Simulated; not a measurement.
# Cu2Te3Ga2, PBE: a self-consistent calculation at fixed positions

Program: an electronic-structure code (development build), plane waves with its own PAW datasets. The cell is a crystal's, with a point defect. It was generated, and needn't be a real material.

## Input

Lengths are in Å, energies in eV and positions fractional. Keys for the starting density, mixing and convergence are left out.

```yaml
crystal:
  lattice:
    - [0.012032, 5.973859, 0.018976]
    - [5.951415, 0.012032, 0.010382]
    - [2.971409, 2.974094, -5.958875]
  atoms:
    - { symbol: Cu, position: [0.025378, 0.983672, 0.021024] }
    - { symbol: Cu, position: [0.732712, 0.288868, 0.469461] }
    - { symbol: Te, position: [0.360701, 0.357696, 0.80506] }
    - { symbol: Te, position: [0.673883, 0.182777, 0.234425] }
    - { symbol: Te, position: [0.872853, 0.882544, 0.72804] }
    - { symbol: Ga, position: [0.490589, 0.468285, 0.989541] }
    - { symbol: Ga, position: [0.277503, 0.724344, 0.522491] }
kpoints:
  mp_grid: { grid: [4, 4, 3], shift: [0.5, 0.5, 0.0] }
magnetization:
  spin_polarized: false
scf:
  occupations: { method: gaussian, width: 0.1435 }
  lower_state_search: "off"
hamiltonian:
  pseudopotentials: { kind: paw }
  xc: pbe
basis:
  ecutwfc: 420
```

## Result

- Free energy: -41752.4395 eV per cell, -5964.6342 eV per atom (its zero depends on the PAW datasets)
- Energy extrapolated to zero smearing: -41752.4314 eV per cell
- Valence electrons: 112
- k-points at the start of the run: 24
- Spin: not polarised

Electrons near each atom are the smooth valence density's integral over a sphere (radii in Å: Cu 1.40, Te 1.40, Ga 1.40). The spheres may overlap, only waves up to 11 Å⁻¹ are summed, and the values aren't ionic charges.

| Atom | Electrons |
|---|---|
| Cu 1 | 18.31 |
| Cu 2 | 18.58 |
| Te 3 | 14.56 |
| Te 4 | 14.33 |
| Te 5 | 14.09 |
| Ga 6 | 12.44 |
| Ga 7 | 11.91 |

Long-wave Fourier components of the smooth valence density, as its integral over the cell times exp(-iG·r), in electrons:

| h k l | d, Å | Re | Im |
|---|---|---|---|
| 0 0 1 | 5.973 | 4.35 | 9.47 |
| 1 0 0 | 5.357 | -3.35 | 13.7 |
| 0 1 0 | 5.334 | 7.09 | -19.5 |
| 1 0 1 | 5.330 | 21.0 | -8.40 |
| 0 1 1 | 5.320 | -7.19 | -6.81 |
| 1 1 1 | 4.225 | -14.4 | -5.12 |
| 1 -1 0 | 4.208 | 12.8 | -8.06 |
| 1 1 0 | 3.461 | 54.6 | 28.5 |
| 1 -1 -1 | 3.443 | 51.5 | -34.2 |
| 1 1 2 | 3.438 | 40.4 | -28.7 |
| 1 -1 1 | 3.437 | 45.8 | 27.4 |
| 1 0 -1 | 3.323 | -8.02 | -14.3 |
| 0 1 -1 | 3.315 | 20.3 | 5.04 |
| 0 1 2 | 3.304 | 8.01 | -9.44 |

This state isn't known to be the ground state.
